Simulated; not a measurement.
# Cr4O6, a composed functional: a self-consistent calculation at fixed positions

Program: an electronic-structure code (development build), plane waves with its own PAW datasets. The cell matches entry 1011067 of the Crystallography Open Database, at 1.000 times its volume per atom.

## Input

Lengths are in Å, energies in eV and positions fractional. Keys for the starting density, mixing and convergence are left out.

```yaml
crystal:
  lattice:
    - [5.35, 0.0, 0.0]
    - [3.06863, 4.38246, 0.0]
    - [3.06863, 1.59743, 4.08096]
  atoms:
    - { symbol: Cr, position: [0.1, 0.1, 0.1], spin: 3.0 }
    - { symbol: Cr, position: [0.4, 0.4, 0.4], spin: -3.0 }
    - { symbol: Cr, position: [0.9, 0.9, 0.9], spin: 3.0 }
    - { symbol: Cr, position: [0.6, 0.6, 0.6], spin: -3.0 }
    - { symbol: O, position: [0.7, 0.8, 0.25] }
    - { symbol: O, position: [0.25, 0.7, 0.8] }
    - { symbol: O, position: [0.8, 0.25, 0.7] }
    - { symbol: O, position: [0.3, 0.2, 0.75] }
    - { symbol: O, position: [0.75, 0.3, 0.2] }
    - { symbol: O, position: [0.2, 0.75, 0.3] }
kpoints:
  mp_grid: { grid: [5, 5, 5], shift: [0.0, 0.0, 0.0] }
magnetization:
  spin_polarized: true
scf:
  occupations: { method: fermi_dirac }
hamiltonian:
  pseudopotentials: { kind: paw }
  xc: { exchange: r2scan, correlation: pbesol }
basis:
  ecutwfc: 500
```

## Result

- Free energy: -16939.8084 eV per cell, -1693.9808 eV per atom (its zero depends on the PAW datasets)
- Energy extrapolated to zero smearing: -16939.7273 eV per cell
- Valence electrons: 92
- k-points at the start of the run: 23
- Spin: collinear
- Total spin moment of the cell: about 0.0 μB

Electrons near each atom are the smooth valence density's integral over a sphere (radii in Å: Cr 1.40, O 0.95). The spheres may overlap, only waves up to 11 Å⁻¹ are summed, and the values aren't ionic charges. The spin moments are the program's own, from other spheres that don't overlap.

| Atom | Electrons | Spin moment, μB |
|---|---|---|
| Cr 1 | 18.85 | 0.33 |
| Cr 2 | 18.85 | -0.33 |
| Cr 3 | 18.85 | 0.33 |
| Cr 4 | 18.85 | -0.33 |
| O 5 | 6.58 | 0.00 |
| O 6 | 6.58 | 0.00 |
| O 7 | 6.58 | 0.00 |
| O 8 | 6.58 | 0.00 |
| O 9 | 6.58 | 0.00 |
| O 10 | 6.58 | 0.00 |

Long-wave Fourier components of the smooth valence density, as its integral over the cell times exp(-iG·r), in electrons:

| h k l | d, Å | Re | Im |
|---|---|---|---|
| 0 1 1 | 3.620 | 21.8 | 0.00 |
| 1 0 1 | 3.620 | 21.8 | 0.00 |
| 1 1 0 | 3.620 | 21.8 | 0.00 |
| 1 2 1 | 2.659 | -35.1 | 0.00 |
| 1 1 2 | 2.659 | -35.1 | 0.00 |
| 2 1 1 | 2.659 | -35.1 | 0.00 |
| 1 0 -1 | 2.470 | 24.5 | 0.00 |
| 1 -1 0 | 2.470 | 24.5 | 0.00 |
| 0 1 -1 | 2.470 | 24.5 | 0.00 |
| 2 2 2 | 2.263 | -45.6 | 0.00 |
| 0 1 2 | 2.168 | -8.31 | 0.00 |
| 0 2 1 | 2.168 | 8.31 | 0.00 |
| 1 0 2 | 2.168 | 8.31 | 0.00 |
| 1 2 0 | 2.168 | -8.31 | 0.00 |

This state isn't known to be the ground state.
